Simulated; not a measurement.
# Gd3Pd7P4, PBE: a self-consistent calculation at fixed positions

Program: an electronic-structure code (development build), plane waves with its own PAW datasets. The cell matches entry 8102941 of the Crystallography Open Database, at 1.022 times its volume per atom.

## Input

Lengths are in Å, energies in eV and positions fractional. Keys for the starting density, mixing and convergence are left out.

```yaml
crystal:
  lattice:
    - [0.0, 4.027961, 0.0]
    - [7.729575, -2.01398, 0.0]
    - [-2.191376, 2.01398, -7.661979]
  atoms:
    - { symbol: Gd, position: [0.68046, 0.67724, 0.31632] }
    - { symbol: Gd, position: [0.31954, 0.32276, 0.68368] }
    - { symbol: Gd, position: [0.0, 0.0, 0.0] }
    - { symbol: Pd, position: [0.50957, 0.28296, 0.26382] }
    - { symbol: Pd, position: [0.49043, 0.71704, 0.73618] }
    - { symbol: Pd, position: [0.30562, 0.9714, 0.36016] }
    - { symbol: Pd, position: [0.69438, 0.0286, 0.63984] }
    - { symbol: Pd, position: [0.1664, 0.42037, 0.08757] }
    - { symbol: Pd, position: [0.8336, 0.57963, 0.91243] }
    - { symbol: Pd, position: [0.0, 0.5, 0.5] }
    - { symbol: P, position: [0.34016, 0.74452, 0.0642] }
    - { symbol: P, position: [0.65984, 0.25548, 0.9358] }
    - { symbol: P, position: [0.10537, 0.81874, 0.608] }
    - { symbol: P, position: [0.89463, 0.18126, 0.392] }
kpoints:
  mp_grid: { grid: [5, 3, 3], shift: [0.5, 0.5, 0.0] }
magnetization:
  spin_polarized: false
scf:
  occupations: { method: fermi_dirac }
  lower_state_search: "off"
hamiltonian:
  pseudopotentials: { kind: paw }
  xc: pbe
basis:
  ecutwfc: 420
```

## Result

- Free energy: -79821.6775 eV per cell, -5701.5484 eV per atom (its zero depends on the PAW datasets)
- Energy extrapolated to zero smearing: -79820.3528 eV per cell
- Valence electrons: 200
- k-points at the start of the run: 23
- Spin: not polarised

Electrons near each atom are the smooth valence density's integral over a sphere (radii in Å: Gd 1.40, Pd 1.40, P 1.39). The spheres may overlap, only waves up to 11 Å⁻¹ are summed, and the values aren't ionic charges.

| Atom | Electrons |
|---|---|
| Gd 1 | 15.92 |
| Gd 2 | 15.92 |
| Gd 3 | 15.85 |
| Pd 4 | 17.44 |
| Pd 5 | 17.44 |
| Pd 6 | 17.44 |
| Pd 7 | 17.44 |
| Pd 8 | 17.42 |
| Pd 9 | 17.42 |
| Pd 10 | 17.47 |
| P 11 | 4.72 |
| P 12 | 4.72 |
| P 13 | 4.81 |
| P 14 | 4.81 |

Long-wave Fourier components of the smooth valence density, as its integral over the cell times exp(-iG·r), in electrons:

| h k l | d, Å | Re | Im |
|---|---|---|---|
| 0 0 1 | 7.662 | -8.13 | 0.00 |
| 0 1 0 | 7.432 | -14.8 | 0.00 |
| 0 1 -1 | 6.264 | 1.61 | 0.00 |
| 0 1 1 | 4.725 | -19.5 | 0.00 |
| 0 1 -2 | 3.865 | 16.5 | 0.00 |
| 1 0 0 | 3.835 | -5.98 | 0.00 |
| 1 -1 1 | 3.835 | -5.98 | 0.00 |
| 0 0 2 | 3.831 | -5.45 | 0.00 |
| 0 2 -1 | 3.776 | -8.14 | 0.00 |
| 0 2 0 | 3.716 | 17.3 | 0.00 |
| 1 0 1 | 3.705 | 7.80 | 0.00 |
| 1 -1 0 | 3.705 | 7.80 | 0.00 |
| 1 0 -1 | 3.207 | 24.9 | 0.00 |
| 1 -1 2 | 3.207 | 24.9 | 0.00 |

This state isn't known to be the ground state.
